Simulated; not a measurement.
# Ta3B4, a composed functional: a self-consistent calculation at fixed positions

Program: an electronic-structure code (development build), plane waves with its own PAW datasets. The cell is strained, with displaced atoms. It was generated, and needn't be a real material.

## Input

Lengths are in Å, energies in eV and positions fractional. Keys for the starting density, mixing and convergence are left out.

```yaml
crystal:
  lattice:
    - [-0.028534, -0.035304, 3.105197]
    - [3.306696, 0.039873, -0.029993]
    - [1.752451, 7.035976, -1.646549]
  atoms:
    - { symbol: Ta, position: [0.50964, 0.027027, 5.9e-05] }
    - { symbol: B, position: [0.356902, 0.640017, 0.742112] }
    - { symbol: B, position: [0.639692, 0.373875, 0.258848] }
    - { symbol: Ta, position: [0.150178, 0.814277, 0.352925] }
    - { symbol: Ta, position: [0.80642, 0.172899, 0.652058] }
    - { symbol: B, position: [0.962892, 0.537708, 0.900353] }
    - { symbol: B, position: [0.067671, 0.448719, 0.107955] }
kpoints:
  mp_grid: { grid: [6, 6, 3], shift: [0.0, 0.5, 0.0] }
magnetization:
  spin_polarized: false
scf:
  occupations: { method: fermi_dirac }
  lower_state_search: "off"
hamiltonian:
  pseudopotentials: { kind: paw }
  xc: { exchange: rpbe, correlation: lda }
basis:
  ecutwfc: 420
```

## Result

- Free energy: -30734.4002 eV per cell, -4390.6286 eV per atom (its zero depends on the PAW datasets)
- Energy extrapolated to zero smearing: -30734.3685 eV per cell
- Valence electrons: 51
- k-points at the start of the run: 54
- Spin: not polarised

Electrons near each atom are the smooth valence density's integral over a sphere (radii in Å: Ta 1.40, B 1.15). The spheres may overlap, only waves up to 11 Å⁻¹ are summed, and the values aren't ionic charges.

| Atom | Electrons |
|---|---|
| Ta 1 | 11.80 |
| B 2 | 3.28 |
| B 3 | 3.30 |
| Ta 4 | 11.53 |
| Ta 5 | 11.52 |
| B 6 | 3.83 |
| B 7 | 3.83 |

Long-wave Fourier components of the smooth valence density, as the integral over the cell of the density times exp(-iG·r), in electrons:

| h k l | d, Å | Re | Im |
|---|---|---|---|
| 0 0 1 | 6.995 | 1.80 | 0.10 |
| 0 0 2 | 3.498 | 0.45 | 0.12 |
| 0 1 1 | 3.234 | 8.73 | -1.02 |
| 0 1 0 | 3.200 | 8.00 | -1.02 |
| 1 0 -1 | 3.045 | -0.31 | 1.07 |
| 1 0 0 | 3.016 | 0.56 | 0.98 |
| 0 1 2 | 2.728 | -5.32 | -1.23 |
| 0 1 -1 | 2.667 | -5.16 | -1.83 |
| 1 0 -2 | 2.611 | -13.1 | -1.54 |
| 1 0 1 | 2.558 | -12.7 | -1.12 |
| 0 0 3 | 2.332 | 13.0 | -0.36 |
| 1 -1 -1 | 2.283 | 4.21 | 0.81 |
| 1 1 0 | 2.243 | 4.05 | 2.54 |
| 1 -1 -2 | 2.192 | -10.1 | -0.94 |

This state isn't known to be the ground state.
